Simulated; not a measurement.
# F, r2SCAN: a self-consistent calculation at fixed positions

Program: an electronic-structure code (development build), plane waves with its own PAW datasets. The system is an isolated atom, molecule or cluster in a periodic box.

## Input

Lengths are in Å, energies in eV and positions fractional. Keys for the starting density, mixing and convergence are left out.

```yaml
crystal:
  lattice:
    - [8.546587, 0.0, 0.0]
    - [0.0, 11.719117, 0.0]
    - [0.0, 0.0, 8.7697]
  atoms:
    - { symbol: F, position: [0.419073, 0.536083, 0.300396] }
kpoints:
  mp_grid: { grid: [1, 1, 1], shift: [0.0, 0.0, 0.0] }
magnetization:
  spin_polarized: false
scf:
  occupations: { method: fermi_dirac }
  lower_state_search: "off"
hamiltonian:
  pseudopotentials: { kind: paw }
  xc: r2scan
basis:
  ecutwfc: 500
```

## Result

- Free energy: -804.8860 eV per cell, -804.8860 eV per atom (its zero depends on the PAW datasets)
- Energy extrapolated to zero smearing: -804.7508 eV per cell
- Valence electrons: 7
- k-points at the start of the run: 1
- Spin: not polarised

Electrons near each atom are the smooth valence density's integral over a sphere (radii in Å: F 0.96). The spheres may overlap, only waves up to 11 Å⁻¹ are summed, and the values aren't ionic charges.

| Atom | Electrons |
|---|---|
| F 1 | 6.26 |

Long-wave Fourier components of the smooth valence density, as its integral over the cell times exp(-iG·r), in electrons:

| h k l | d, Å | Re | Im |
|---|---|---|---|
| 0 1 0 | 11.719 | -6.69 | 1.54 |
| 0 0 1 | 8.770 | -2.10 | -6.42 |
| 1 0 0 | 8.547 | -5.89 | -3.28 |
| 0 1 1 | 7.021 | 3.42 | 5.67 |
| 0 1 -1 | 7.021 | 0.59 | -6.60 |
| 1 1 0 | 6.905 | 6.35 | 1.84 |
| 1 -1 0 | 6.905 | 4.90 | 4.43 |
| 1 0 1 | 6.121 | -1.24 | 6.39 |
| 1 0 -1 | 6.121 | 4.78 | -4.42 |
| 0 2 0 | 5.860 | 5.82 | -2.83 |
| 1 1 1 | 5.425 | -0.22 | -6.38 |
| 1 1 -1 | 5.425 | -3.60 | 5.28 |
| 1 -1 1 | 5.425 | 2.60 | -5.84 |
| 1 -1 -1 | 5.425 | -5.55 | 3.17 |

This state isn't known to be the ground state.
